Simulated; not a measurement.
# PSe, PBE: a self-consistent calculation at fixed positions

Program: an electronic-structure code (development build), plane waves with its own PAW datasets. The cell is a known structure type with other elements put in, then strained and with its atoms displaced. It was generated, and needn't be a real material.

## Input

Lengths are in Å, energies in eV and positions fractional. Keys for the starting density, mixing and convergence are left out.

```yaml
crystal:
  lattice:
    - [-0.005749, 2.831554, 2.839749]
    - [2.826894, -0.000595, 2.834595]
    - [2.831604, 2.831111, -0.005306]
  atoms:
    - { symbol: P, position: [0.984323, 0.011319, 0.016876] }
    - { symbol: Se, position: [0.475269, 0.536734, 0.476337] }
kpoints:
  mp_grid: { grid: [6, 6, 6], shift: [0.5, 0.0, 0.5] }
magnetization:
  spin_polarized: false
scf:
  occupations: { method: fermi_dirac }
  lower_state_search: "off"
hamiltonian:
  pseudopotentials: { kind: paw }
  xc: pbe
basis:
  ecutwfc: 420
```

## Result

- Free energy: -6223.9349 eV per cell, -3111.9675 eV per atom (its zero depends on the PAW datasets)
- Energy extrapolated to zero smearing: -6223.9152 eV per cell
- Valence electrons: 21
- k-points at the start of the run: 108
- Spin: not polarised

Electrons near each atom are the smooth valence density's integral over a sphere (radii in Å: P 1.39, Se 1.40). The spheres may overlap, only waves up to 11 Å⁻¹ are summed, and the values aren't ionic charges.

| Atom | Electrons |
|---|---|
| P 1 | 3.99 |
| Se 2 | 14.66 |

Long-wave Fourier components of the smooth valence density, as the integral over the cell of the density times exp(-iG·r), in electrons:

| h k l | d, Å | Re | Im |
|---|---|---|---|
| 1 0 0 | 3.277 | -9.27 | -1.57 |
| 0 0 1 | 3.277 | -9.28 | -1.89 |
| 0 1 0 | 3.269 | -9.09 | 2.46 |
| 1 1 1 | 3.268 | -9.36 | -0.99 |
| 1 1 0 | 2.840 | 11.8 | -0.75 |
| 0 1 1 | 2.832 | 11.8 | -1.10 |
| 1 0 1 | 2.832 | 11.4 | 3.11 |
| 1 0 -1 | 2.009 | 8.08 | 0.11 |
| 0 1 -1 | 2.005 | 7.52 | -2.88 |
| 2 1 1 | 2.005 | 7.89 | 1.77 |
| 1 -1 0 | 2.003 | 7.49 | 2.98 |
| 1 1 2 | 2.002 | 7.86 | 1.66 |
| 1 2 1 | 2.002 | 7.96 | -1.26 |
| 2 1 0 | 1.713 | -6.59 | -0.56 |

This state isn't known to be the ground state.
